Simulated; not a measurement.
# F4Zn2, r2SCAN: a self-consistent calculation at fixed positions

Program: an electronic-structure code (development build), plane waves with its own PAW datasets. The cell is a known structure type with other elements put in, then strained and with its atoms displaced. It was generated, and needn't be a real material.

## Input

Lengths are in Å, energies in eV and positions fractional. Keys for the starting density, mixing and convergence are left out.

```yaml
crystal:
  lattice:
    - [0.002294, 4.511213, 0.102625]
    - [4.45782, 0.002294, -0.02903]
    - [2.257834, 2.158558, -4.17042]
  atoms:
    - { symbol: F, position: [0.367845, 0.378549, 0.759715] }
    - { symbol: F, position: [0.631082, 0.12524, 0.246187] }
    - { symbol: F, position: [0.875152, 0.879187, 0.729259] }
    - { symbol: F, position: [0.131962, 0.579713, 0.262497] }
    - { symbol: Zn, position: [0.011916, 0.005535, 0.998182] }
    - { symbol: Zn, position: [0.732823, 0.266986, 0.509133] }
kpoints:
  mp_grid: { grid: [5, 5, 4], shift: [0.5, 0.5, 0.5] }
magnetization:
  spin_polarized: false
scf:
  occupations: { method: fermi_dirac }
  lower_state_search: "off"
hamiltonian:
  pseudopotentials: { kind: paw }
  xc: r2scan
total_charge: 2
basis:
  ecutwfc: 500
```

## Result

- Free energy: -9892.3331 eV per cell, -1648.7222 eV per atom (its zero depends on the PAW datasets)
- Energy extrapolated to zero smearing: -9892.1623 eV per cell
- Valence electrons: 50
- k-points at the start of the run: 50
- Spin: not polarised

Electrons near each atom are the smooth valence density's integral over a sphere (radii in Å: F 0.96, Zn 1.40). The spheres may overlap, only waves up to 11 Å⁻¹ are summed, and the values aren't ionic charges.

| Atom | Electrons |
|---|---|
| F 1 | 6.56 |
| F 2 | 6.51 |
| F 3 | 6.51 |
| F 4 | 6.52 |
| Zn 5 | 11.27 |
| Zn 6 | 11.68 |

Long-wave Fourier components of the smooth valence density, as its integral over the cell times exp(-iG·r), in electrons:

| h k l | d, Å | Re | Im |
|---|---|---|---|
| 0 0 1 | 4.204 | -0.74 | 0.61 |
| 1 0 0 | 4.051 | 8.44 | 8.28 |
| 0 1 1 | 3.960 | 9.04 | 8.72 |
| 0 1 0 | 3.917 | 7.17 | -10.8 |
| 1 0 1 | 3.898 | 8.58 | -9.88 |
| 1 1 1 | 3.172 | -0.06 | 0.10 |
| 1 -1 0 | 3.167 | 0.49 | 0.38 |
| 1 -1 -1 | 2.582 | 13.6 | -17.8 |
| 1 1 0 | 2.561 | 14.2 | 18.6 |
| 1 1 2 | 2.504 | 16.0 | -20.6 |
| 1 -1 1 | 2.480 | 16.0 | 19.6 |
| 1 0 -1 | 2.431 | 7.39 | -8.26 |
| 0 1 2 | 2.387 | 7.18 | -8.00 |
| 0 1 -1 | 2.359 | 8.31 | 5.21 |

This state isn't known to be the ground state.
